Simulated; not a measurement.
# AsF3, CAM-B3LYP: a self-consistent calculation at fixed positions

Program: an electronic-structure code (development build), plane waves with its own PAW datasets. The system is an isolated atom, molecule or cluster in a periodic box.

## Input

Lengths are in Å, energies in eV and positions fractional. Keys for the starting density, mixing and convergence are left out.

```yaml
crystal:
  lattice:
    - [12.804809, 0.0, 0.0]
    - [0.0, 13.011429, 0.0]
    - [0.0, 0.0, 10.515315]
  atoms:
    - { symbol: As, position: [0.470623979, 0.493584868, 0.503232921] }
    - { symbol: F, position: [0.416200247, 0.610120278, 0.517571052] }
    - { symbol: F, position: [0.396170859, 0.389879722, 0.482428948] }
    - { symbol: F, position: [0.603829141, 0.483702922, 0.491039523] }
kpoints:
  mp_grid: { grid: [1, 1, 1], shift: [0, 0, 0] }
magnetization:
  spin_polarized: false
scf:
  occupations: { method: fermi_dirac }
hamiltonian:
  pseudopotentials: { kind: paw }
  xc: cam_b3lyp
basis:
  ecutwfc: 420
```

## Result

- Free energy: -7296.0114 eV per cell, -1824.0029 eV per atom (its zero depends on the PAW datasets)
- Valence electrons: 36
- k-points at the start of the run: 1
- Spin: not polarised

Electrons near each atom are the smooth valence density's integral over a sphere (radii in Å: As 1.40, F 0.96). The spheres may overlap, only waves up to 11 Å⁻¹ are summed, and the values aren't ionic charges.

| Atom | Electrons |
|---|---|
| As 1 | 15.97 |
| F 2 | 6.80 |
| F 3 | 6.81 |
| F 4 | 6.77 |

Long-wave Fourier components of the smooth valence density, as its integral over the cell times exp(-iG·r), in electrons:

| h k l | d, Å | Re | Im |
|---|---|---|---|
| 0 1 0 | 13.011 | -32.0 | -1.29 |
| 1 0 0 | 12.805 | -31.1 | -6.10 |
| 0 0 1 | 10.515 | -34.9 | -0.08 |
| 1 1 0 | 9.127 | 27.7 | 5.00 |
| 1 -1 0 | 9.127 | 27.9 | 3.41 |
| 0 1 1 | 8.178 | 29.9 | 1.33 |
| 0 1 -1 | 8.178 | 32.0 | 1.18 |
| 1 0 1 | 8.126 | 30.4 | 5.83 |
| 1 0 -1 | 8.126 | 29.9 | 5.95 |
| 1 1 1 | 6.893 | -26.2 | -4.27 |
| 1 1 -1 | 6.893 | -27.4 | -5.38 |
| 1 -1 1 | 6.893 | -28.1 | -3.75 |
| 1 -1 -1 | 6.893 | -26.0 | -2.81 |
| 0 2 0 | 6.506 | 22.1 | 2.44 |

This state isn't known to be the ground state.
